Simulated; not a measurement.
# F6K2Mn2, r2SCAN: a self-consistent calculation at fixed positions

Program: an electronic-structure code (development build), plane waves with its own PAW datasets. The cell is strained, with displaced atoms. It was generated, and needn't be a real material.

## Input

Lengths are in Å, energies in eV and positions fractional. Keys for the starting density, mixing and convergence are left out.

```yaml
crystal:
  lattice:
    - [4.228416, 0.013894, -4.238255]
    - [0.010636, 4.256112, -0.003258]
    - [4.192502, 0.007378, 4.202341]
  atoms:
    - { symbol: F, position: [0.228923, 0.010998, 0.277979] }
    - { symbol: F, position: [0.783907, 0.969485, 0.777875] }
    - { symbol: F, position: [0.977691, 0.526165, 0.016769] }
    - { symbol: F, position: [0.531198, 0.552376, 0.51472] }
    - { symbol: F, position: [0.237972, 0.054034, 0.760572] }
    - { symbol: F, position: [0.72465, 0.011692, 0.244637] }
    - { symbol: K, position: [0.033123, 0.51598, 0.502387] }
    - { symbol: K, position: [0.485134, 0.461412, 0.014015] }
    - { symbol: Mn, position: [0.976946, 0.037476, 0.031228] }
    - { symbol: Mn, position: [0.512174, 0.00692, 0.509397] }
kpoints:
  mp_grid: { grid: [3, 4, 3], shift: [0.0, 0.0, 0.5] }
magnetization:
  spin_polarized: false
scf:
  occupations: { method: methfessel_paxton, width: 0.1807 }
  lower_state_search: "off"
hamiltonian:
  pseudopotentials: { kind: paw }
  xc: r2scan
basis:
  ecutwfc: 500
```

## Result

- Free energy: -15755.5762 eV per cell, -1575.5576 eV per atom (its zero depends on the PAW datasets)
- Energy extrapolated to zero smearing: -15755.5663 eV per cell
- Valence electrons: 90
- k-points at the start of the run: 19
- Spin: not polarised

Electrons near each atom are the smooth valence density's integral over a sphere (radii in Å: F 0.96, K 1.40, Mn 1.40). The spheres may overlap, only waves up to 11 Å⁻¹ are summed, and the values aren't ionic charges.

| Atom | Electrons |
|---|---|
| F 1 | 6.72 |
| F 2 | 6.73 |
| F 3 | 6.71 |
| F 4 | 6.73 |
| F 5 | 6.70 |
| F 6 | 6.74 |
| K 7 | 7.81 |
| K 8 | 7.81 |
| Mn 9 | 14.46 |
| Mn 10 | 14.22 |

Long-wave Fourier components of the smooth valence density, as its integral over the cell times exp(-iG·r), in electrons:

| h k l | d, Å | Re | Im |
|---|---|---|---|
| 1 0 0 | 5.987 | 1.60 | 2.75 |
| 0 0 1 | 5.936 | 0.39 | -2.39 |
| 0 1 0 | 4.256 | 23.7 | -2.98 |
| 1 0 -1 | 4.220 | 22.9 | 4.77 |
| 1 0 1 | 4.210 | 24.0 | 1.50 |
| 1 1 0 | 3.476 | -2.40 | 1.24 |
| 0 1 1 | 3.463 | -0.69 | -6.18 |
| 1 -1 0 | 3.461 | 3.89 | 3.22 |
| 0 1 -1 | 3.455 | 0.61 | -3.47 |
| 1 1 1 | 3.001 | 19.6 | -0.64 |
| 1 1 -1 | 2.999 | 19.4 | 5.91 |
| 1 -1 -1 | 2.994 | 18.8 | -1.20 |
| 2 0 0 | 2.993 | 19.0 | -2.04 |
| 1 -1 1 | 2.986 | 19.7 | 4.05 |

This state isn't known to be the ground state.
